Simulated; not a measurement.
# AgO2Mn, PBE0: a self-consistent calculation at fixed positions

Program: an electronic-structure code (development build), plane waves with its own PAW datasets. The cell is a known structure type with other elements put in, at an estimated volume. It was generated, and needn't be a real material.

## Input

Lengths are in Å, energies in eV and positions fractional. Keys for the starting density, mixing and convergence are left out.

```yaml
crystal:
  lattice:
    - [3.102879, 0.0, 0.0]
    - [-1.55144, 2.687175, 0.0]
    - [-1.55144, 0.895721, 6.326715]
  atoms:
    - { symbol: Ag, position: [0.0, 0.0, 0.0] }
    - { symbol: O, position: [0.1112, 0.8888, 0.3336] }
    - { symbol: O, position: [0.8888, 0.1112, 0.6664] }
    - { symbol: Mn, position: [0.5, 0.5, 0.5], spin: 4.5 }
kpoints:
  mp_grid: { grid: [7, 7, 3], shift: [0, 0, 0] }
magnetization:
  spin_polarized: true
scf:
  occupations: { method: gaussian, width: 0.1389 }
hamiltonian:
  pseudopotentials: { kind: paw }
  xc: pbe0
basis:
  ecutwfc: 420
```

## Result

- Free energy: -12625.4903 eV per cell, -3156.3726 eV per atom (its zero depends on the PAW datasets)
- Energy extrapolated to zero smearing: -12625.4903 eV per cell
- Valence electrons: 46
- k-points at the start of the run: 44
- Spin: collinear
- Total spin moment of the cell: about 4.0 μB

Electrons near each atom are the smooth valence density's integral over a sphere (radii in Å: Ag 1.40, O 0.95, Mn 1.40). The spheres may overlap, only waves up to 11 Å⁻¹ are summed, and the values aren't ionic charges. The spin moments are the program's own, from other spheres that don't overlap.

| Atom | Electrons | Spin moment, μB |
|---|---|---|
| Ag 1 | 18.08 | 0.00 |
| O 2 | 5.69 | -0.01 |
| O 3 | 5.69 | -0.01 |
| Mn 4 | 14.47 | 3.57 |

Long-wave Fourier components of the smooth valence density, as its integral over the cell times exp(-iG·r), in electrons:

| h k l | d, Å | Re | Im |
|---|---|---|---|
| 0 0 1 | 6.327 | -2.03 | 0.00 |
| 0 0 2 | 3.163 | 19.0 | 0.00 |
| 1 0 0 | 2.661 | 8.33 | 0.00 |
| 1 -1 -1 | 2.661 | 8.33 | 0.00 |
| 0 1 0 | 2.661 | 8.33 | 0.00 |
| 1 -1 0 | 2.586 | 21.8 | 0.00 |
| 1 0 -1 | 2.586 | 21.9 | 0.00 |
| 0 1 1 | 2.586 | 21.9 | 0.00 |
| 1 -1 -2 | 2.338 | 11.9 | 0.00 |
| 1 0 1 | 2.338 | 11.9 | 0.00 |
| 0 1 -1 | 2.338 | 11.9 | 0.00 |
| 1 0 -2 | 2.193 | -5.10 | 0.00 |
| 1 -1 1 | 2.193 | -4.96 | 0.00 |
| 0 1 2 | 2.193 | -5.10 | 0.00 |

This state isn't known to be the ground state.
